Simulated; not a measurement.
# Cu2Sc2S4, PBE: a self-consistent calculation at fixed positions

Program: an electronic-structure code (development build), plane waves with its own PAW datasets. The cell is a known structure type with other elements put in, at an estimated volume. It was generated, and needn't be a real material.

## Input

Lengths are in Å, energies in eV and positions fractional. Keys for the starting density, mixing and convergence are left out.

```yaml
crystal:
  lattice:
    - [3.76620081, 0.0, 0.0]
    - [-1.88310041, 3.26162909, 0.0]
    - [0.0, 0.0, 13.31793791]
  atoms:
    - { symbol: Cu, position: [0.3333, 0.6667, 0.25], spin: 1, spin_axis: [0.35514, 0.53927, -0.76359] }
    - { symbol: Cu, position: [0.6666, 0.3333, 0.75], spin: 1, spin_axis: [-0.02509, 0.72604, -0.6872] }
    - { symbol: Sc, position: [0.0, 0.0, 0.0] }
    - { symbol: Sc, position: [0.0, 0.0, 0.5] }
    - { symbol: S, position: [0.3333, 0.6667, 0.08969] }
    - { symbol: S, position: [0.6666, 0.3333, 0.58969] }
    - { symbol: S, position: [0.3333, 0.6667, 0.41031] }
    - { symbol: S, position: [0.6667, 0.3334, 0.91031] }
kpoints:
  mp_grid: { grid: [6, 6, 2], shift: [0.0, 0.0, 0.5] }
magnetization:
  noncollinear: true
  spin_orbit: false
scf:
  occupations: { method: fermi_dirac, width: 0.0724 }
hamiltonian:
  pseudopotentials: { kind: paw }
  xc: pbe
basis:
  ecutwfc: 420
```

## Result

- Free energy: -21139.2747 eV per cell, -2642.4093 eV per atom (its zero depends on the PAW datasets)
- Energy extrapolated to zero smearing: -21139.2746 eV per cell
- Valence electrons: 84
- k-points at the start of the run: 36
- Spin: spinor wavefunctions, with every site's spin moment under 0.01 μB

Electrons near each atom are the smooth valence density's integral over a sphere (radii in Å: Cu 1.40, Sc 1.40, S 1.32). The spheres may overlap, only waves up to 11 Å⁻¹ are summed, and the values aren't ionic charges.

| Atom | Electrons |
|---|---|
| Cu 1 | 18.64 |
| Cu 2 | 18.64 |
| Sc 3 | 9.81 |
| Sc 4 | 9.81 |
| S 5 | 5.61 |
| S 6 | 5.61 |
| S 7 | 5.61 |
| S 8 | 5.61 |

Long-wave Fourier components of the smooth valence density, as the integral over the cell of the density times exp(-iG·r), in electrons:

| h k l | d, Å | Re | Im |
|---|---|---|---|
| 0 0 2 | 6.659 | -7.85 | 0.00 |
| 0 0 4 | 3.329 | 36.1 | 0.00 |
| 0 1 0 | 3.262 | -7.75 | 0.00 |
| 1 -1 0 | 3.262 | -7.76 | -0.01 |
| 1 0 0 | 3.262 | -7.76 | -0.01 |
| 0 1 1 | 3.168 | 31.2 | 0.00 |
| 0 1 -1 | 3.168 | -31.2 | 0.00 |
| 1 -1 1 | 3.168 | 31.2 | 0.01 |
| 1 -1 -1 | 3.168 | -31.2 | -0.01 |
| 1 0 1 | 3.168 | -31.2 | -0.01 |
| 1 0 -1 | 3.168 | 31.2 | 0.01 |
| 0 1 2 | 2.929 | 24.5 | 0.00 |
| 0 1 -2 | 2.929 | 24.5 | 0.00 |
| 1 -1 2 | 2.929 | 24.5 | 0.00 |

This state isn't known to be the ground state.
